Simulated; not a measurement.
# La2Te3Sn, r2SCAN: a self-consistent calculation at fixed positions

Program: an electronic-structure code (development build), plane waves with its own PAW datasets. The cell is a stack of two films. It was generated, and needn't be a real material.

## Input

Lengths are in Å, energies in eV and positions fractional. Keys for the starting density, mixing and convergence are left out.

```yaml
crystal:
  lattice:
    - [4.364833, -0.038929, 0.011201]
    - [-2.148701, -3.676556, -0.04129]
    - [0.029388, 0.108129, 11.40824]
  atoms:
    - { symbol: La, position: [0.410854, 0.795409, 0.232745] }
    - { symbol: La, position: [0.415359, 0.773759, 0.523626] }
    - { symbol: Te, position: [0.069927, 0.100778, 0.362097] }
    - { symbol: Te, position: [0.773695, 0.381625, 0.067685] }
    - { symbol: Sn, position: [0.774416, 0.217423, 0.881782] }
    - { symbol: Te, position: [0.07737, 0.872648, 0.73314] }
kpoints:
  mp_grid: { grid: [5, 5, 2], shift: [0.0, 0.5, 0.5] }
magnetization:
  spin_polarized: false
scf:
  occupations: { method: fermi_dirac }
  lower_state_search: "off"
hamiltonian:
  pseudopotentials: { kind: paw }
  xc: r2scan
basis:
  ecutwfc: 500
```

## Result

- Free energy: -39553.6728 eV per cell, -6592.2788 eV per atom (its zero depends on the PAW datasets)
- Energy extrapolated to zero smearing: -39553.6096 eV per cell
- Valence electrons: 84
- k-points at the start of the run: 25
- Spin: not polarised

Electrons near each atom are the smooth valence density's integral over a sphere (radii in Å: La 1.40, Te 1.40, Sn 1.40). The spheres may overlap, only waves up to 11 Å⁻¹ are summed, and the values aren't ionic charges.

| Atom | Electrons |
|---|---|
| La 1 | 8.48 |
| La 2 | 8.33 |
| Te 3 | 14.52 |
| Te 4 | 14.62 |
| Sn 5 | 12.57 |
| Te 6 | 14.19 |

Long-wave Fourier components of the smooth valence density, as its integral over the cell times exp(-iG·r), in electrons:

| h k l | d, Å | Re | Im |
|---|---|---|---|
| 0 0 1 | 11.406 | 3.34 | -2.30 |
| 0 0 2 | 5.703 | -5.75 | 7.97 |
| 0 0 3 | 3.802 | 3.79 | -12.1 |
| 1 0 0 | 3.788 | 13.7 | 4.73 |
| 1 -1 0 | 3.728 | -11.2 | -4.23 |
| 0 1 0 | 3.695 | 12.9 | -4.73 |
| 1 0 -1 | 3.600 | 1.80 | 16.4 |
| 1 0 1 | 3.590 | -3.60 | 28.6 |
| 1 -1 1 | 3.559 | -8.70 | -11.7 |
| 0 1 -1 | 3.535 | -7.60 | -18.5 |
| 1 -1 -1 | 3.529 | -28.0 | -3.50 |
| 0 1 1 | 3.496 | -17.9 | -10.4 |
| 1 0 -2 | 3.163 | -9.80 | 3.47 |
| 1 0 2 | 3.148 | -7.78 | 21.3 |

This state isn't known to be the ground state.
